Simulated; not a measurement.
# In4Tm8, PBE +U: a self-consistent calculation at fixed positions

Program: an electronic-structure code (development build), plane waves with its own PAW datasets. The cell matches entry 1538933 of the Crystallography Open Database, at 0.995 times its volume per atom.

## Input

Lengths are in Å, energies in eV and positions fractional. Keys for the starting density, mixing and convergence are left out.

```yaml
crystal:
  lattice:
    - [10.52990989, 0.0, 0.0]
    - [-2.63247747, 4.55958675, 0.0]
    - [0.0, 0.0, 6.6096448]
  atoms:
    - { symbol: In, position: [0.16665, 0.6667, 0.25] }
    - { symbol: In, position: [0.66665, 0.6667, 0.25] }
    - { symbol: In, position: [0.3333, 0.3333, 0.75] }
    - { symbol: In, position: [0.8333, 0.3333, 0.75] }
    - { symbol: Tm, position: [0.16665, 0.6667, 0.75], spin: 2.0 }
    - { symbol: Tm, position: [0.66665, 0.6667, 0.75], spin: 2.0 }
    - { symbol: Tm, position: [0.3333, 0.3333, 0.25], spin: 2.0 }
    - { symbol: Tm, position: [0.8333, 0.3333, 0.25], spin: 2.0 }
    - { symbol: Tm, position: [0.0, 0.0, 0.0], spin: 2.0 }
    - { symbol: Tm, position: [0.5, 0.0, 0.0], spin: 2.0 }
    - { symbol: Tm, position: [0.0, 0.0, 0.5], spin: 2.0 }
    - { symbol: Tm, position: [0.5, 0.0, 0.5], spin: 2.0 }
kpoints:
  mp_grid: { grid: [2, 4, 3], shift: [0.0, 0.0, 0.5] }
magnetization:
  spin_polarized: true
scf:
  occupations: { method: fermi_dirac }
hamiltonian:
  pseudopotentials: { kind: paw }
  xc: pbe
  hubbard:
    projectors: all-electron-ortho-atomic
    sites: [{ species: Tm, l: f, u: 6.36, j: 0.43 }]
basis:
  ecutwfc: 420
```

## Result

- Free energy: -125682.6617 eV per cell, -10473.5551 eV per atom (its zero depends on the PAW datasets)
- Energy extrapolated to zero smearing: -125682.4138 eV per cell
- Valence electrons: 236
- k-points at the start of the run: 12
- Spin: collinear

Electrons near each atom are the smooth valence density's integral over a sphere (radii in Å: In 1.40, Tm 1.40). The spheres may overlap, only waves up to 11 Å⁻¹ are summed, and the values aren't ionic charges. The spin moments are the program's own, from other spheres that don't overlap.

| Atom | Electrons | Spin moment, μB |
|---|---|---|
| In 1 | 11.61 | 0.06 |
| In 2 | 11.61 | 0.06 |
| In 3 | 11.61 | 0.06 |
| In 4 | 11.61 | 0.06 |
| Tm 5 | 20.97 | 1.09 |
| Tm 6 | 20.97 | 1.09 |
| Tm 7 | 20.97 | 1.09 |
| Tm 8 | 20.97 | 1.09 |
| Tm 9 | 20.95 | 1.08 |
| Tm 10 | 20.95 | 1.08 |
| Tm 11 | 20.95 | 1.08 |
| Tm 12 | 20.95 | 1.08 |

Long-wave Fourier components of the smooth valence density, as its integral over the cell times exp(-iG·r), in electrons:

| h k l | d, Å | Re | Im |
|---|---|---|---|
| 0 1 0 | 4.560 | 17.9 | 0.00 |
| 2 0 0 | 4.560 | 17.9 | -0.02 |
| 2 -1 0 | 4.560 | 17.9 | -0.02 |
| 0 1 1 | 3.753 | -30.0 | 0.00 |
| 0 1 -1 | 3.753 | 30.0 | 0.00 |
| 2 0 1 | 3.753 | 30.0 | 0.01 |
| 2 0 -1 | 3.753 | -30.0 | -0.01 |
| 2 -1 1 | 3.753 | -30.0 | -0.01 |
| 2 -1 -1 | 3.753 | 30.0 | 0.01 |
| 0 0 2 | 3.305 | -32.9 | 0.00 |
| 0 1 2 | 2.676 | 102 | 0.00 |
| 0 1 -2 | 2.676 | 102 | 0.00 |
| 2 0 2 | 2.676 | 102 | 0.01 |
| 2 0 -2 | 2.676 | 102 | 0.01 |

This state isn't known to be the ground state. An open f shell has many self-consistent states, and a run often ends in a higher one.
